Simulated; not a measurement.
# Cr2K3LiN8, PBEsol: a self-consistent calculation at fixed positions

Program: an electronic-structure code (development build), plane waves with its own PAW datasets. The cell is a known structure type with other elements put in, at an estimated volume. It was generated, and needn't be a real material.

## Input

Lengths are in Å, energies in eV and positions fractional. Keys for the starting density, mixing and convergence are left out.

```yaml
crystal:
  lattice:
    - [2.91451628, 5.04809053, 0.0]
    - [-2.91451628, 5.04809053, 0.0]
    - [0.0, 0.0, 7.48508805]
  atoms:
    - { symbol: Cr, position: [0.3333, 0.3334, 0.27344], spin: 3.0 }
    - { symbol: Cr, position: [0.6667, 0.6666, 0.72656], spin: 3.0 }
    - { symbol: K, position: [0.3333, 0.3334, 0.8326] }
    - { symbol: K, position: [0.6667, 0.6666, 0.1674] }
    - { symbol: K, position: [0.0, 0.0, 0.5] }
    - { symbol: Li, position: [0.0, 0.0, 0.0] }
    - { symbol: "N", position: [0.3333, 0.3334, 0.4877] }
    - { symbol: "N", position: [0.6667, 0.6666, 0.5123] }
    - { symbol: "N", position: [0.18136, 0.18134, 0.1972] }
    - { symbol: "N", position: [0.6373, 0.18136, 0.1972] }
    - { symbol: "N", position: [0.18134, 0.6373, 0.1972] }
    - { symbol: "N", position: [0.3627, 0.81866, 0.8028] }
    - { symbol: "N", position: [0.81866, 0.81864, 0.8028] }
    - { symbol: "N", position: [0.81864, 0.3627, 0.8028] }
kpoints:
  mp_grid: { grid: [4, 4, 3], shift: [0.0, 0.0, 0.5] }
magnetization:
  spin_polarized: true
scf:
  occupations: { method: fermi_dirac, width: 0.0288 }
hamiltonian:
  pseudopotentials: { kind: paw }
  xc: pbesol
basis:
  ecutwfc: 420
```

## Result

- Free energy: -14469.1876 eV per cell, -1033.5134 eV per atom (its zero depends on the PAW datasets)
- Energy extrapolated to zero smearing: -14469.1720 eV per cell
- Valence electrons: 98
- k-points at the start of the run: 17
- Spin: collinear
- Total spin moment of the cell: about -4.0 μB

Electrons near each atom are the smooth valence density's integral over a sphere (radii in Å: Cr 1.40, K 1.40, Li 1.40, N 1.02). The spheres may overlap, only waves up to 11 Å⁻¹ are summed, and the values aren't ionic charges. The spin moments are the program's own, from other spheres that don't overlap.

| Atom | Electrons | Spin moment, μB |
|---|---|---|
| Cr 1 | 17.06 | 0.16 |
| Cr 2 | 17.06 | 0.16 |
| K 3 | 7.89 | -0.01 |
| K 4 | 7.89 | -0.01 |
| K 5 | 7.83 | -0.01 |
| Li 6 | 2.72 | 0.00 |
| N 7 | 4.79 | -0.36 |
| N 8 | 4.79 | -0.36 |
| N 9 | 4.76 | -0.34 |
| N 10 | 4.76 | -0.34 |
| N 11 | 4.76 | -0.34 |
| N 12 | 4.76 | -0.34 |
| N 13 | 4.76 | -0.34 |
| N 14 | 4.76 | -0.34 |

Long-wave Fourier components of the smooth valence density, as its integral over the cell times exp(-iG·r), in electrons:

| h k l | d, Å | Re | Im |
|---|---|---|---|
| 0 0 1 | 7.485 | -1.34 | 0.00 |
| 1 1 0 | 5.048 | -12.2 | 0.00 |
| 1 0 0 | 5.048 | -12.2 | 0.00 |
| 0 1 0 | 5.048 | -12.2 | 0.00 |
| 1 0 1 | 4.185 | -19.2 | 0.00 |
| 1 0 -1 | 4.185 | 16.9 | 0.00 |
| 1 1 1 | 4.185 | 16.9 | 0.00 |
| 1 1 -1 | 4.185 | -19.2 | 0.00 |
| 0 1 1 | 4.185 | -19.2 | 0.00 |
| 0 1 -1 | 4.185 | 16.9 | 0.00 |
| 0 0 2 | 3.743 | -29.0 | 0.00 |
| 1 0 2 | 3.006 | 22.8 | 0.00 |
| 1 0 -2 | 3.006 | 5.36 | 0.00 |
| 1 1 2 | 3.006 | 5.36 | 0.00 |

This state isn't known to be the ground state.
